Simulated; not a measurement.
# Zn4La2, PBE: a self-consistent calculation at fixed positions

Program: an electronic-structure code (development build), plane waves with its own PAW datasets. The cell is a known structure type with other elements put in, then strained and with its atoms displaced. It was generated, and needn't be a real material.

## Input

Lengths are in Å, energies in eV and positions fractional. Keys for the starting density, mixing and convergence are left out.

```yaml
crystal:
  lattice:
    - [-2.341889, 3.708273, 3.726409]
    - [4.58295, -0.049559, -0.012446]
    - [2.26121, 3.739156, -3.807301]
  atoms:
    - { symbol: Zn, position: [0.216551, 0.192005, 0.910828] }
    - { symbol: Zn, position: [0.572559, 0.140157, 0.299923] }
    - { symbol: Zn, position: [0.798196, 0.825733, 0.090265] }
    - { symbol: Zn, position: [0.417941, 0.830255, 0.719959] }
    - { symbol: La, position: [0.773656, 0.513615, 0.719485] }
    - { symbol: La, position: [0.231115, 0.473564, 0.2767] }
kpoints:
  mp_grid: { grid: [4, 5, 4], shift: [0.0, 0.0, 0.5] }
magnetization:
  spin_polarized: false
scf:
  occupations: { method: fermi_dirac }
  lower_state_search: "off"
hamiltonian:
  pseudopotentials: { kind: paw }
  xc: pbe
basis:
  ecutwfc: 420
```

## Result

- Free energy: -25777.9246 eV per cell, -4296.3208 eV per atom (its zero depends on the PAW datasets)
- Energy extrapolated to zero smearing: -25777.8431 eV per cell
- Valence electrons: 70
- k-points at the start of the run: 40
- Spin: not polarised

Electrons near each atom are the smooth valence density's integral over a sphere (radii in Å: Zn 1.40, La 1.40). The spheres may overlap, only waves up to 11 Å⁻¹ are summed, and the values aren't ionic charges.

| Atom | Electrons |
|---|---|
| Zn 1 | 11.42 |
| Zn 2 | 11.38 |
| Zn 3 | 11.35 |
| Zn 4 | 11.42 |
| La 5 | 8.27 |
| La 6 | 8.27 |

Long-wave Fourier components of the smooth valence density, as its integral over the cell times exp(-iG·r), in electrons:

| h k l | d, Å | Re | Im |
|---|---|---|---|
| 0 0 1 | 5.349 | 9.98 | 0.23 |
| 1 0 0 | 5.234 | -11.4 | -0.84 |
| 1 -1 0 | 3.941 | 1.93 | 1.26 |
| 1 -1 -1 | 3.923 | 15.9 | 0.97 |
| 0 1 0 | 3.903 | 7.08 | 0.10 |
| 0 1 1 | 3.865 | -1.45 | -1.46 |
| 1 0 -1 | 3.760 | 0.58 | -0.45 |
| 1 0 1 | 3.722 | 15.5 | -1.07 |
| 1 -1 1 | 2.735 | 17.5 | 0.28 |
| 0 1 -1 | 2.729 | 10.1 | 1.80 |
| 1 -1 -2 | 2.717 | 15.5 | 0.43 |
| 2 -1 -1 | 2.712 | -13.2 | 0.30 |
| 2 -1 0 | 2.710 | 23.8 | -1.03 |
| 0 1 2 | 2.690 | 20.5 | -0.56 |

This state isn't known to be the ground state.
